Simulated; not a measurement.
# Ni2Cr4O8, PBE: a self-consistent calculation at fixed positions

Program: an electronic-structure code (development build), plane waves with its own PAW datasets. The cell matches entry 1011030 of the Crystallography Open Database, at 0.979 times its volume per atom.

## Input

Lengths are in Å, energies in eV and positions fractional. Keys for the starting density, mixing and convergence are left out.

```yaml
crystal:
  lattice:
    - [0.0, 4.120262, 4.120262]
    - [4.120262, 0.0, 4.120262]
    - [4.120262, 4.120262, 0.0]
  atoms:
    - { symbol: Ni, position: [0.0, 0.0, 0.0] }
    - { symbol: Ni, position: [0.25, 0.25, 0.25] }
    - { symbol: Cr, position: [0.625, 0.625, 0.625] }
    - { symbol: Cr, position: [0.125, 0.625, 0.625] }
    - { symbol: Cr, position: [0.625, 0.625, 0.125] }
    - { symbol: Cr, position: [0.625, 0.125, 0.625] }
    - { symbol: O, position: [0.375, 0.375, 0.375] }
    - { symbol: O, position: [0.375, 0.875, 0.875] }
    - { symbol: O, position: [0.375, 0.375, 0.875] }
    - { symbol: O, position: [0.875, 0.375, 0.875] }
    - { symbol: O, position: [0.875, 0.375, 0.375] }
    - { symbol: O, position: [0.875, 0.875, 0.875] }
    - { symbol: O, position: [0.375, 0.875, 0.375] }
    - { symbol: O, position: [0.875, 0.875, 0.375] }
kpoints:
  mp_grid: { grid: [4, 4, 4], shift: [0.0, 0.0, 0.0] }
magnetization:
  spin_polarized: false
scf:
  occupations: { method: fermi_dirac }
  lower_state_search: "off"
hamiltonian:
  pseudopotentials: { kind: paw }
  xc: pbe
basis:
  ecutwfc: 420
```

## Result

- Free energy: -29727.3076 eV per cell, -2123.3791 eV per atom (its zero depends on the PAW datasets)
- Energy extrapolated to zero smearing: -29727.0889 eV per cell
- Valence electrons: 140
- k-points at the start of the run: 8
- Spin: not polarised

Electrons near each atom are the smooth valence density's integral over a sphere (radii in Å: Ni 1.38, Cr 1.40, O 0.95). The spheres may overlap, only waves up to 11 Å⁻¹ are summed, and the values aren't ionic charges.

| Atom | Electrons |
|---|---|
| Ni 1 | 19.12 |
| Ni 2 | 19.12 |
| Cr 3 | 13.75 |
| Cr 4 | 13.75 |
| Cr 5 | 13.75 |
| Cr 6 | 13.75 |
| O 7 | 5.71 |
| O 8 | 5.71 |
| O 9 | 5.71 |
| O 10 | 5.71 |
| O 11 | 5.71 |
| O 12 | 5.71 |
| O 13 | 5.71 |
| O 14 | 5.71 |

Long-wave Fourier components of the smooth valence density, as its integral over the cell times exp(-iG·r), in electrons:

| h k l | d, Å | Re | Im |
|---|---|---|---|
| 0 0 1 | 4.758 | -0.58 | 0.58 |
| 0 1 0 | 4.758 | -0.58 | 0.58 |
| 1 0 0 | 4.758 | -0.58 | 0.58 |
| 1 1 1 | 4.758 | -0.58 | -0.58 |
| 0 1 -1 | 2.913 | 26.6 | 0.00 |
| 1 0 -1 | 2.913 | 26.6 | 0.00 |
| 1 1 2 | 2.913 | 26.6 | 0.00 |
| 1 2 1 | 2.913 | 26.6 | 0.00 |
| 1 -1 0 | 2.913 | 26.6 | 0.00 |
| 2 1 1 | 2.913 | 26.6 | 0.00 |
| 0 1 2 | 2.485 | 23.7 | 23.7 |
| 0 2 1 | 2.485 | 23.7 | 23.7 |
| 1 0 2 | 2.485 | 23.7 | 23.7 |
| 1 1 -1 | 2.485 | 23.7 | -23.7 |

This state isn't known to be the ground state.
